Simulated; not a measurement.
# VNa3F6, a composed functional: a self-consistent calculation at fixed positions

Program: an electronic-structure code (development build), plane waves with its own PAW datasets. The cell is a known structure type with other elements put in, at an estimated volume. It was generated, and needn't be a real material.

## Input

Lengths are in Å, energies in eV and positions fractional. Keys for the starting density, mixing and convergence are left out.

```yaml
crystal:
  lattice:
    - [0.0, 5.62775181, 0.0]
    - [2.81687607, -2.81387541, 3.98126954]
    - [2.81687607, 2.81387541, -3.98126954]
  atoms:
    - { symbol: V, position: [0.0, 0.0, 0.0] }
    - { symbol: Na, position: [0.5, 0.5, 0.5] }
    - { symbol: Na, position: [0.7501, 0.2501, 0.7499] }
    - { symbol: Na, position: [0.2499, 0.7499, 0.2501] }
    - { symbol: F, position: [0.2186, 0.2186, 0.7814] }
    - { symbol: F, position: [0.7814, 0.7814, 0.2186] }
    - { symbol: F, position: [0.216, 0.2335, 0.2335] }
    - { symbol: F, position: [0.784, 0.7665, 0.7665] }
    - { symbol: F, position: [0.784, 0.2335, 0.2335] }
    - { symbol: F, position: [0.216, 0.7665, 0.7665] }
kpoints:
  mp_grid: { grid: [4, 4, 4], shift: [0.0, 0.0, 0.0] }
magnetization:
  spin_polarized: false
scf:
  occupations: { method: fermi_dirac, width: 0.0898 }
  lower_state_search: "off"
hamiltonian:
  pseudopotentials: { kind: paw }
  xc: { exchange: rpbe, correlation: lda }
basis:
  ecutwfc: 420
```

## Result

- Free energy: -12370.2369 eV per cell, -1237.0237 eV per atom (its zero depends on the PAW datasets)
- Energy extrapolated to zero smearing: -12370.0795 eV per cell
- Valence electrons: 82
- k-points at the start of the run: 18
- Spin: not polarised

Electrons near each atom are the smooth valence density's integral over a sphere (radii in Å: V 1.40, Na 1.40, F 0.96). The spheres may overlap, only waves up to 11 Å⁻¹ are summed, and the values aren't ionic charges.

| Atom | Electrons |
|---|---|
| V 1 | 15.31 |
| Na 2 | 8.60 |
| Na 3 | 8.10 |
| Na 4 | 8.10 |
| F 5 | 6.85 |
| F 6 | 6.85 |
| F 7 | 6.82 |
| F 8 | 6.82 |
| F 9 | 6.82 |
| F 10 | 6.82 |

Long-wave Fourier components of the smooth valence density, as its integral over the cell times exp(-iG·r), in electrons:

| h k l | d, Å | Re | Im |
|---|---|---|---|
| 0 1 0 | 4.599 | 7.79 | 0.00 |
| 0 0 1 | 4.599 | 7.79 | 0.00 |
| 1 -1 1 | 4.596 | 10.6 | 0.00 |
| 1 0 0 | 4.596 | 10.6 | 0.00 |
| 1 -1 0 | 3.982 | 15.5 | 0.00 |
| 1 0 1 | 3.982 | 15.5 | 0.00 |
| 0 1 -1 | 3.981 | 15.9 | 0.00 |
| 0 1 1 | 2.817 | 17.1 | 0.00 |
| 1 1 0 | 2.815 | 18.0 | 0.00 |
| 1 -2 1 | 2.815 | 18.0 | 0.00 |
| 1 0 -1 | 2.815 | 18.0 | 0.00 |
| 1 -1 2 | 2.815 | 18.0 | 0.00 |
| 2 -1 1 | 2.814 | 18.5 | 0.00 |
| 1 -2 0 | 2.402 | -1.08 | 0.00 |

This state isn't known to be the ground state.
